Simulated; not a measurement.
# Ce2As2Te2, PBE: a self-consistent calculation at fixed positions

Program: an electronic-structure code (development build), plane waves with its own PAW datasets. The cell is a known structure type with other elements put in, at an estimated volume. It was generated, and needn't be a real material.

## Input

Lengths are in Å, energies in eV and positions fractional. Keys for the starting density, mixing and convergence are left out.

```yaml
crystal:
  lattice:
    - [0.0, 5.706385, 0.0]
    - [3.884269, 0.0, 0.0]
    - [1.942134, 2.853193, -6.954287]
  atoms:
    - { symbol: Ce, position: [0.11847, 0.61847, 0.76306] }
    - { symbol: Ce, position: [0.88153, 0.38153, 0.23694] }
    - { symbol: As, position: [0.25672, 0.0, 0.0] }
    - { symbol: As, position: [0.74328, 0.0, 0.0] }
    - { symbol: Te, position: [0.29073, 0.29073, 0.41854] }
    - { symbol: Te, position: [0.70927, 0.70927, 0.58146] }
kpoints:
  mp_grid: { grid: [4, 5, 3], shift: [0.0, 0.5, 0.0] }
magnetization:
  spin_polarized: false
scf:
  occupations: { method: gaussian, width: 0.2326 }
  lower_state_search: "off"
hamiltonian:
  pseudopotentials: { kind: paw }
  xc: pbe
basis:
  ecutwfc: 420
```

## Result

- Free energy: -36828.5437 eV per cell, -6138.0906 eV per atom (its zero depends on the PAW datasets)
- Energy extrapolated to zero smearing: -36828.4839 eV per cell
- Valence electrons: 86
- k-points at the start of the run: 31
- Spin: not polarised

Electrons near each atom are the smooth valence density's integral over a sphere (radii in Å: Ce 1.40, As 1.40, Te 1.40). The spheres may overlap, only waves up to 11 Å⁻¹ are summed, and the values aren't ionic charges.

| Atom | Electrons |
|---|---|
| Ce 1 | 9.43 |
| Ce 2 | 9.43 |
| As 3 | 14.08 |
| As 4 | 14.08 |
| Te 5 | 14.19 |
| Te 6 | 14.19 |

Long-wave Fourier components of the smooth valence density, as the integral over the cell of the density times exp(-iG·r), in electrons:

| h k l | d, Å | Re | Im |
|---|---|---|---|
| 0 0 1 | 6.954 | 4.29 | 0.00 |
| 1 0 0 | 5.279 | 4.73 | 0.00 |
| 1 0 1 | 5.279 | 4.73 | 0.00 |
| 0 1 1 | 3.741 | 8.04 | 0.00 |
| 0 1 0 | 3.741 | 8.04 | 0.00 |
| 1 0 -1 | 3.598 | 6.85 | 0.00 |
| 1 0 2 | 3.598 | 6.85 | 0.00 |
| 0 0 2 | 3.477 | 21.8 | 0.00 |
| 1 1 1 | 3.211 | 8.97 | 0.00 |
| 1 -1 0 | 3.211 | 8.97 | 0.00 |
| 0 1 2 | 2.977 | 38.4 | 0.00 |
| 0 1 -1 | 2.977 | 38.4 | 0.00 |
| 1 1 0 | 2.915 | -17.4 | 0.00 |
| 1 -1 -1 | 2.915 | -17.4 | 0.00 |

This state isn't known to be the ground state. Spin polarisation was switched off, and a magnetic state may lie much lower.
